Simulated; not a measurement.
# O8Cr2Cu2, PBE +U: a self-consistent calculation at fixed positions

Program: an electronic-structure code (development build), plane waves with its own PAW datasets. The cell is a known structure type with other elements put in, at an estimated volume. It was generated, and needn't be a real material.

## Input

Lengths are in Å, energies in eV and positions fractional. Keys for the starting density, mixing and convergence are left out.

```yaml
crystal:
  lattice:
    - [4.62483794, 0.0, 0.0]
    - [-0.21189934, 4.75231656, 0.0]
    - [-0.89721844, 0.06331978, 5.65425086]
  atoms:
    - { symbol: O, position: [0.7872, 0.5738, 0.3783], spin: 0.0 }
    - { symbol: O, position: [0.2128, 0.4262, 0.6217], spin: 0.0 }
    - { symbol: Cr, position: [0.03598, 0.25649, 0.32487], spin: 3.0 }
    - { symbol: Cr, position: [0.96402, 0.74351, 0.67513], spin: 3.0 }
    - { symbol: O, position: [0.2202, 0.953, 0.4055], spin: 0.0 }
    - { symbol: O, position: [0.7798, 0.047, 0.5945], spin: 0.0 }
    - { symbol: Cu, position: [0.48962, 0.24404, 0.84441], spin: 1.0 }
    - { symbol: Cu, position: [0.51038, 0.75596, 0.15559], spin: 1.0 }
    - { symbol: O, position: [0.2496, 0.4282, 0.1465], spin: 0.0 }
    - { symbol: O, position: [0.7504, 0.5718, 0.8535], spin: 0.0 }
    - { symbol: O, position: [0.7348, 0.1009, 0.1212], spin: 0.0 }
    - { symbol: O, position: [0.2652, 0.8991, 0.8788], spin: 0.0 }
kpoints:
  mp_grid: { grid: [4, 4, 3], shift: [0.5, 0.5, 0.5] }
magnetization:
  spin_polarized: true
scf:
  occupations: { method: fermi_dirac, width: 0.1335 }
hamiltonian:
  pseudopotentials: { kind: paw }
  xc: pbe
  hubbard:
    projectors: all-electron-ortho-atomic
    sites:
      - { species: Cr, l: d, u_eff: 4.15 }
      - { species: Cu, l: d, u_eff: 5.79 }
total_charge: -1
basis:
  ecutwfc: 420
```

## Result

- Free energy: -24518.6619 eV per cell, -2043.2218 eV per atom (its zero depends on the PAW datasets)
- Energy extrapolated to zero smearing: -24518.5717 eV per cell
- Valence electrons: 115
- k-points at the start of the run: 24 (the crystal's symmetry wasn't imposed)
- Spin: collinear
- Total spin moment of the cell: about 1.0 μB

Electrons near each atom are the smooth valence density's integral over a sphere (radii in Å: O 0.95, Cr 1.40, Cu 1.40). The spheres may overlap, only waves up to 11 Å⁻¹ are summed, and the values aren't ionic charges. The spin moments are the program's own, from other spheres that don't overlap.

| Atom | Electrons | Spin moment, μB |
|---|---|---|
| O 1 | 5.69 | -0.23 |
| O 2 | 5.69 | -0.14 |
| Cr 3 | 15.34 | 1.09 |
| Cr 4 | 15.34 | 1.14 |
| O 5 | 5.63 | -0.30 |
| O 6 | 5.63 | -0.30 |
| Cu 7 | 19.23 | 0.54 |
| Cu 8 | 19.26 | -0.61 |
| O 9 | 5.70 | -0.23 |
| O 10 | 5.70 | -0.17 |
| O 11 | 5.72 | -0.15 |
| O 12 | 5.72 | -0.13 |

Long-wave Fourier components of the smooth valence density, as its integral over the cell times exp(-iG·r), in electrons:

| h k l | d, Å | Re | Im |
|---|---|---|---|
| 0 0 1 | 5.654 | 5.93 | -0.02 |
| 0 1 0 | 4.752 | -0.02 | 0.02 |
| 1 0 0 | 4.564 | -7.63 | 0.00 |
| 1 0 -1 | 3.858 | -28.5 | -0.02 |
| 0 1 1 | 3.658 | 4.78 | 0.01 |
| 0 1 -1 | 3.618 | -4.72 | 0.00 |
| 1 -1 0 | 3.363 | 3.43 | 0.03 |
| 1 0 1 | 3.308 | -31.0 | 0.02 |
| 1 1 0 | 3.224 | -9.11 | -0.03 |
| 1 -1 -1 | 3.061 | -44.1 | 0.02 |
| 1 1 -1 | 2.933 | 38.8 | -0.02 |
| 0 0 2 | 2.827 | -19.3 | -0.03 |
| 1 -1 1 | 2.746 | 34.6 | 0.01 |
| 1 1 1 | 2.685 | -32.8 | -0.01 |

This state isn't known to be the ground state.
